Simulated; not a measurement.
# Ag2O6Ir2, r2SCAN: a self-consistent calculation at fixed positions

Program: an electronic-structure code (development build), plane waves with its own PAW datasets. The cell is a known structure type with other elements put in, at an estimated volume. It was generated, and needn't be a real material.

## Input

Lengths are in Å, energies in eV and positions fractional. Keys for the starting density, mixing and convergence are left out.

```yaml
crystal:
  lattice:
    - [2.616797, 4.532422, 0.0]
    - [-2.616797, 4.532422, 0.0]
    - [0.0, -3.021615, 4.947811]
  atoms:
    - { symbol: Ag, position: [0.14183, 0.14183, 0.42549] }
    - { symbol: Ag, position: [0.85817, 0.85817, 0.57451] }
    - { symbol: O, position: [0.44695, 0.71405, 0.2295] }
    - { symbol: O, position: [0.0685, 0.44695, 0.2295] }
    - { symbol: O, position: [0.71405, 0.0685, 0.2295] }
    - { symbol: O, position: [0.55305, 0.28595, 0.7705] }
    - { symbol: O, position: [0.9315, 0.55305, 0.7705] }
    - { symbol: O, position: [0.28595, 0.9315, 0.7705] }
    - { symbol: Ir, position: [0.35471, 0.35471, 0.06413] }
    - { symbol: Ir, position: [0.64529, 0.64529, 0.93587] }
kpoints:
  mp_grid: { grid: [4, 4, 4], shift: [0.0, 0.0, 0.0] }
magnetization:
  spin_polarized: false
scf:
  occupations: { method: fermi_dirac }
  lower_state_search: "off"
hamiltonian:
  pseudopotentials: { kind: paw }
  xc: r2scan
basis:
  ecutwfc: 500
```

## Result

- Free energy: -42505.1216 eV per cell, -4250.5122 eV per atom (its zero depends on the PAW datasets)
- Energy extrapolated to zero smearing: -42505.0053 eV per cell
- Valence electrons: 108
- k-points at the start of the run: 14
- Spin: not polarised

Electrons near each atom are the smooth valence density's integral over a sphere (radii in Å: Ag 1.40, O 0.95, Ir 1.40). The spheres may overlap, only waves up to 11 Å⁻¹ are summed, and the values aren't ionic charges.

| Atom | Electrons |
|---|---|
| Ag 1 | 18.13 |
| Ag 2 | 18.13 |
| O 3 | 5.72 |
| O 4 | 5.72 |
| O 5 | 5.72 |
| O 6 | 5.72 |
| O 7 | 5.72 |
| O 8 | 5.72 |
| Ir 9 | 16.55 |
| Ir 10 | 16.55 |

Long-wave Fourier components of the smooth valence density, as its integral over the cell times exp(-iG·r), in electrons:

| h k l | d, Å | Re | Im |
|---|---|---|---|
| 0 0 1 | 4.948 | 0.31 | 0.00 |
| 0 1 0 | 4.335 | 1.05 | 0.00 |
| 1 0 0 | 4.335 | 1.05 | 0.00 |
| 1 1 -1 | 4.335 | 1.05 | 0.00 |
| 0 1 -1 | 3.868 | -14.7 | 0.00 |
| 1 0 -1 | 3.868 | -14.7 | 0.00 |
| 1 1 0 | 3.868 | -14.7 | 0.00 |
| 0 1 1 | 2.871 | -36.9 | 0.00 |
| 1 0 1 | 2.871 | -36.9 | 0.00 |
| 1 1 -2 | 2.871 | -36.9 | 0.00 |
| 1 2 -1 | 2.617 | 28.2 | 0.00 |
| 1 -1 0 | 2.617 | 28.2 | 0.00 |
| 2 1 -1 | 2.617 | 28.2 | 0.00 |
| 0 1 -2 | 2.483 | -1.63 | 0.00 |

This state isn't known to be the ground state.
